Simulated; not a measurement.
# La2TeN2, HSE06: a self-consistent calculation at fixed positions

Program: an electronic-structure code (development build), plane waves with its own PAW datasets. The cell is a known structure type with other elements put in, then strained and with its atoms displaced. It was generated, and needn't be a real material.

## Input

Lengths are in Å, energies in eV and positions fractional. Keys for the starting density, mixing and convergence are left out.

```yaml
crystal:
  lattice:
    - [0.048429, 4.105638, 0.047196]
    - [4.217687, 0.048429, -0.005601]
    - [2.14196, 2.002018, -6.910998]
  atoms:
    - { symbol: La, position: [0.321516, 0.347848, 0.313248] }
    - { symbol: La, position: [0.652772, 0.631238, 0.693345] }
    - { symbol: Te, position: [0.974597, 0.017432, 0.99417] }
    - { symbol: "N", position: [0.259104, 0.752204, 0.491669] }
    - { symbol: "N", position: [0.757677, 0.265479, 0.496971] }
kpoints:
  mp_grid: { grid: [3, 3, 2], shift: [0, 0, 0] }
magnetization:
  spin_polarized: false
scf:
  occupations: { method: fermi_dirac, width: 0.1475 }
hamiltonian:
  pseudopotentials: { kind: paw }
  xc: hse06
basis:
  ecutwfc: 420
```

## Result

The hybrid ran on the mesh above. Its free energy and density were then corrected to a 5×5×3 mesh, by adding the change that a PBE run showed between the two meshes.

- Free energy: -20265.5780 eV per cell, -4053.1156 eV per atom (its zero depends on the PAW datasets)
- Valence electrons: 48
- k-points at the start of the run: 10
- Spin: not polarised

Electrons near each atom are the smooth valence density's integral over a sphere (radii in Å: La 1.40, Te 1.40, N 1.02). The spheres may overlap, only waves up to 11 Å⁻¹ are summed, and the values aren't ionic charges.

| Atom | Electrons |
|---|---|
| La 1 | 8.26 |
| La 2 | 8.20 |
| Te 3 | 14.10 |
| N 4 | 4.68 |
| N 5 | 4.69 |

Long-wave Fourier components of the smooth valence density, as its integral over the cell times exp(-iG·r), in electrons:

| h k l | d, Å | Re | Im |
|---|---|---|---|
| 0 0 1 | 6.931 | -1.79 | 0.30 |
| 0 1 1 | 4.038 | 6.35 | -1.12 |
| 0 1 0 | 4.031 | 3.82 | -1.78 |
| 1 0 0 | 3.959 | 5.56 | 1.37 |
| 1 0 1 | 3.911 | 4.12 | 1.85 |
| 0 0 2 | 3.465 | 10.9 | 1.64 |
| 0 1 2 | 3.119 | 17.6 | -0.15 |
| 0 1 -1 | 3.110 | 17.9 | -0.72 |
| 1 0 -1 | 3.103 | 18.1 | 2.03 |
| 1 0 2 | 3.035 | 17.3 | 2.52 |
| 1 1 1 | 2.976 | 10.3 | 2.30 |
| 1 -1 0 | 2.907 | 9.47 | 2.51 |
| 1 1 0 | 2.749 | 12.6 | -0.61 |
| 1 1 2 | 2.721 | 12.2 | 0.53 |

This state isn't known to be the ground state.
